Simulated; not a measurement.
# GaTiCo2, RPBE with spin-orbit coupling: a self-consistent calculation at fixed positions

Program: an electronic-structure code (development build), plane waves with its own PAW datasets. The cell is strained, with displaced atoms. It was generated, and needn't be a real material.

## Input

Lengths are in Å, energies in eV and positions fractional. Keys for the starting density, mixing and convergence are left out.

```yaml
crystal:
  lattice:
    - [0.008923, 2.966339, 2.953634]
    - [2.978889, 0.003361, 2.959197]
    - [2.959986, 2.952998, 0.022264]
  atoms:
    - { symbol: Ga, position: [0.889044, 0.019142, 0.035735] }
    - { symbol: Ti, position: [0.506672, 0.512069, 0.493648] }
    - { symbol: Co, position: [0.2189, 0.206634, 0.30428] }
    - { symbol: Co, position: [0.735439, 0.740849, 0.774503] }
kpoints:
  mp_grid: { grid: [5, 5, 5], shift: [0.0, 0.5, 0.0] }
magnetization:
  noncollinear: true
  spin_orbit: true
scf:
  occupations: { method: fermi_dirac, width: 0.1017 }
hamiltonian:
  pseudopotentials: { kind: paw_fr }
  xc: rpbe
basis:
  ecutwfc: 420
```

## Result

- Free energy: -16556.5864 eV per cell, -4139.1466 eV per atom (its zero depends on the PAW datasets)
- Energy extrapolated to zero smearing: -16556.5197 eV per cell
- Valence electrons: 59
- k-points at the start of the run: 63
- Spin: spinor wavefunctions, with every site's spin moment under 0.01 μB

Electrons near each atom are the smooth valence density's integral over a sphere (radii in Å: Ga 1.40, Ti 1.40, Co 1.39). The spheres may overlap, only waves up to 11 Å⁻¹ are summed, and the values aren't ionic charges.

| Atom | Electrons |
|---|---|
| Ga 1 | 12.52 |
| Ti 2 | 11.26 |
| Co 3 | 16.93 |
| Co 4 | 16.88 |

Long-wave Fourier components of the smooth valence density, as the integral over the cell of the density times exp(-iG·r), in electrons:

| h k l | d, Å | Re | Im |
|---|---|---|---|
| 1 1 1 | 3.427 | -0.67 | 3.90 |
| 0 1 0 | 3.421 | 4.51 | -0.07 |
| 1 0 0 | 3.413 | 0.81 | 6.80 |
| 0 0 1 | 3.392 | -0.98 | -1.88 |
| 0 1 1 | 2.965 | -9.30 | -1.25 |
| 1 0 1 | 2.958 | -9.68 | 6.74 |
| 1 1 0 | 2.945 | -8.87 | -3.46 |
| 1 2 1 | 2.099 | 31.1 | 5.26 |
| 1 -1 0 | 2.098 | 29.8 | 4.96 |
| 2 1 1 | 2.093 | 27.9 | 9.57 |
| 1 1 2 | 2.091 | 31.6 | -2.96 |
| 0 1 -1 | 2.081 | 29.8 | 7.93 |
| 1 0 -1 | 2.080 | 27.3 | 12.7 |
| 0 2 1 | 1.792 | -0.51 | -2.58 |

A later search on this cell and these settings reached a state 13 meV per atom lower, so the state above isn't the ground state.
